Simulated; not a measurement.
# BrCu, HSE06: a self-consistent calculation at fixed positions

Program: an electronic-structure code (development build), plane waves with its own PAW datasets. The cell matches entry 1541526 of the Crystallography Open Database, at 1.010 times its volume per atom.

## Input

Lengths are in Å, energies in eV and positions fractional. Keys for the starting density, mixing and convergence are left out.

```yaml
crystal:
  lattice:
    - [0.0, 2.85116025, 2.85116025]
    - [2.85116025, 0.0, 2.85116025]
    - [2.85116025, 2.85116025, 0.0]
  atoms:
    - { symbol: Br, position: [0.0, 0.0, 0.0], spin: 0.0 }
    - { symbol: Cu, position: [0.25, 0.25, 0.25], spin: 1.0 }
kpoints:
  mp_grid: { grid: [3, 3, 3], shift: [0, 0, 0] }
magnetization:
  spin_polarized: true
scf:
  occupations: { method: fermi_dirac }
hamiltonian:
  pseudopotentials: { kind: paw }
  xc: hse06
basis:
  ecutwfc: 420
```

## Result

The hybrid ran on the mesh above. Its free energy and density were then corrected to a 6×6×6 mesh, by adding the change that a PBE run showed between the two meshes.

- Free energy: -9410.1791 eV per cell, -4705.0895 eV per atom (its zero depends on the PAW datasets)
- Valence electrons: 26
- k-points at the start of the run: 4
- Spin: collinear, with every site's spin moment under 0.01 μB

Electrons near each atom are the smooth valence density's integral over a sphere (radii in Å: Br 1.40, Cu 1.40). The spheres may overlap, only waves up to 11 Å⁻¹ are summed, and the values aren't ionic charges.

| Atom | Electrons |
|---|---|
| Br 1 | 6.24 |
| Cu 2 | 18.45 |

Long-wave Fourier components of the smooth valence density, as its integral over the cell times exp(-iG·r), in electrons:

| h k l | d, Å | Re | Im |
|---|---|---|---|
| 0 0 1 | 3.292 | 3.32 | -15.2 |
| 0 1 0 | 3.292 | 3.32 | -15.2 |
| 1 0 0 | 3.292 | 3.32 | -15.2 |
| 1 1 1 | 3.292 | 3.32 | 15.2 |
| 0 1 1 | 2.851 | -11.8 | 0.00 |
| 1 0 1 | 2.851 | -11.8 | 0.00 |
| 1 1 0 | 2.851 | -11.8 | 0.00 |
| 0 1 -1 | 2.016 | 12.4 | 0.00 |
| 1 0 -1 | 2.016 | 12.4 | 0.00 |
| 1 1 2 | 2.016 | 12.4 | 0.00 |
| 1 2 1 | 2.016 | 12.4 | 0.00 |
| 1 -1 0 | 2.016 | 12.4 | 0.00 |
| 2 1 1 | 2.016 | 12.4 | 0.00 |
| 0 1 2 | 1.719 | 0.17 | 10.1 |

This state isn't known to be the ground state.
